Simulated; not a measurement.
# Cs2Ag6Se4, PBE: a self-consistent calculation at fixed positions

Program: an electronic-structure code (development build), plane waves with its own PAW datasets. The cell matches entry 1509996 of the Crystallography Open Database, at 1.012 times its volume per atom.

## Input

Lengths are in Å, energies in eV and positions fractional. Keys for the starting density, mixing and convergence are left out.

```yaml
crystal:
  lattice:
    - [0.0, 4.459455, 0.0]
    - [8.405786, -2.229728, 0.0]
    - [3.511934, 0.0, -8.432728]
  atoms:
    - { symbol: Cs, position: [0.1369, 0.2738, 0.9542] }
    - { symbol: Cs, position: [0.8631, 0.7262, 0.0458] }
    - { symbol: Ag, position: [0.5903, 0.1806, 0.3615] }
    - { symbol: Ag, position: [0.4097, 0.8194, 0.6385] }
    - { symbol: Se, position: [0.522, 0.044, 0.7704] }
    - { symbol: Se, position: [0.478, 0.956, 0.2296] }
    - { symbol: Ag, position: [0.0566, 0.1132, 0.6005] }
    - { symbol: Ag, position: [0.9434, 0.8868, 0.3995] }
    - { symbol: Se, position: [0.1945, 0.389, 0.3152] }
    - { symbol: Se, position: [0.8055, 0.611, 0.6848] }
    - { symbol: Ag, position: [0.6891, 0.3782, 0.5585] }
    - { symbol: Ag, position: [0.3109, 0.6218, 0.4415] }
kpoints:
  mp_grid: { grid: [4, 3, 2], shift: [0.5, 0.5, 0.0] }
magnetization:
  spin_polarized: false
scf:
  occupations: { method: fermi_dirac }
  lower_state_search: "off"
hamiltonian:
  pseudopotentials: { kind: paw }
  xc: pbe
basis:
  ecutwfc: 420
```

## Result

- Free energy: -78766.4234 eV per cell, -6563.8686 eV per atom (its zero depends on the PAW datasets)
- Energy extrapolated to zero smearing: -78766.4210 eV per cell
- Valence electrons: 196
- k-points at the start of the run: 12
- Spin: not polarised

Electrons near each atom are the smooth valence density's integral over a sphere (radii in Å: Cs 1.40, Ag 1.40, Se 1.40). The spheres may overlap, only waves up to 11 Å⁻¹ are summed, and the values aren't ionic charges.

| Atom | Electrons |
|---|---|
| Cs 1 | 6.71 |
| Cs 2 | 6.71 |
| Ag 3 | 18.02 |
| Ag 4 | 18.02 |
| Se 5 | 15.03 |
| Se 6 | 15.03 |
| Ag 7 | 18.04 |
| Ag 8 | 18.04 |
| Se 9 | 14.96 |
| Se 10 | 14.96 |
| Ag 11 | 18.02 |
| Ag 12 | 18.02 |

Long-wave Fourier components of the smooth valence density, as its integral over the cell times exp(-iG·r), in electrons:

| h k l | d, Å | Re | Im |
|---|---|---|---|
| 0 0 1 | 8.433 | -79.1 | 0.00 |
| 0 1 0 | 7.760 | 20.0 | 0.00 |
| 0 1 1 | 7.270 | -4.16 | 0.00 |
| 0 1 -1 | 4.855 | 10.8 | 0.00 |
| 0 1 2 | 4.501 | -9.93 | 0.00 |
| 1 0 0 | 4.286 | -19.0 | 0.00 |
| 1 -1 0 | 4.286 | -19.0 | 0.00 |
| 0 0 2 | 4.216 | -8.10 | 0.00 |
| 0 2 1 | 4.189 | 24.9 | 0.00 |
| 1 0 1 | 3.996 | -11.8 | 0.00 |
| 1 -1 -1 | 3.996 | -11.8 | 0.00 |
| 0 2 0 | 3.880 | 3.86 | 0.00 |
| 1 0 -1 | 3.667 | 17.2 | 0.00 |
| 1 -1 1 | 3.667 | 17.2 | 0.00 |

This state isn't known to be the ground state.
